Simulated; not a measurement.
# Th2Au4In2, r2SCAN: a self-consistent calculation at fixed positions

Program: an electronic-structure code (development build), plane waves with its own PAW datasets. The cell is strained, with displaced atoms. It was generated, and needn't be a real material.

## Input

Lengths are in Å, energies in eV and positions fractional. Keys for the starting density, mixing and convergence are left out.

```yaml
crystal:
  lattice:
    - [-3.605087, 7.215018, 3.610117]
    - [3.606747, 0.003489, 3.604799]
    - [3.608542, 3.608389, 0.001694]
  atoms:
    - { symbol: Th, position: [0.247809, 0.749654, 0.485542] }
    - { symbol: Th, position: [0.750769, 0.269653, 0.47086] }
    - { symbol: Au, position: [0.152, 0.367427, 0.249757] }
    - { symbol: Au, position: [0.601638, 0.91235, 0.23331] }
    - { symbol: Au, position: [0.362391, 0.118409, 0.792744] }
    - { symbol: Au, position: [0.88663, 0.618069, 0.751417] }
    - { symbol: In, position: [0.00359, 0.994518, 0.006532] }
    - { symbol: In, position: [0.499449, 0.499959, 0.018309] }
kpoints:
  mp_grid: { grid: [2, 4, 4], shift: [0.0, 0.0, 0.0] }
magnetization:
  spin_polarized: false
scf:
  occupations: { method: methfessel_paxton, width: 0.2392 }
  lower_state_search: "off"
hamiltonian:
  pseudopotentials: { kind: paw }
  xc: r2scan
basis:
  ecutwfc: 500
```

## Result

- Free energy: -90372.0089 eV per cell, -11296.5011 eV per atom (its zero depends on the PAW datasets)
- Energy extrapolated to zero smearing: -90372.0124 eV per cell
- Valence electrons: 126
- k-points at the start of the run: 20
- Spin: not polarised

Electrons near each atom are the smooth valence density's integral over a sphere (radii in Å: Th 1.40, Au 1.40, In 1.40). The spheres may overlap, only waves up to 11 Å⁻¹ are summed, and the values aren't ionic charges.

| Atom | Electrons |
|---|---|
| Th 1 | 8.53 |
| Th 2 | 8.41 |
| Au 3 | 17.95 |
| Au 4 | 17.94 |
| Au 5 | 17.94 |
| Au 6 | 17.93 |
| In 7 | 11.41 |
| In 8 | 11.44 |

Long-wave Fourier components of the smooth valence density, as its integral over the cell times exp(-iG·r), in electrons:

| h k l | d, Å | Re | Im |
|---|---|---|---|
| 1 0 0 | 8.331 | -1.90 | -6.13 |
| 0 1 1 | 4.351 | 0.81 | -3.80 |
| 1 0 1 | 4.350 | -5.34 | 3.84 |
| 0 1 0 | 4.346 | 1.83 | -2.83 |
| 1 1 1 | 4.167 | 5.26 | -2.33 |
| 2 0 0 | 4.165 | 5.68 | 0.65 |
| 0 0 1 | 4.164 | 12.1 | -3.69 |
| 1 -1 0 | 4.161 | 3.07 | -2.63 |
| 1 -1 -1 | 3.607 | -24.8 | -3.29 |
| 2 0 1 | 3.607 | -24.4 | 2.69 |
| 1 1 0 | 3.605 | -26.1 | 1.14 |
| 2 1 1 | 3.311 | 3.09 | -4.16 |
| 1 0 -1 | 3.309 | -1.75 | -6.91 |
| 2 -1 0 | 3.308 | 6.02 | -10.7 |

This state isn't known to be the ground state.
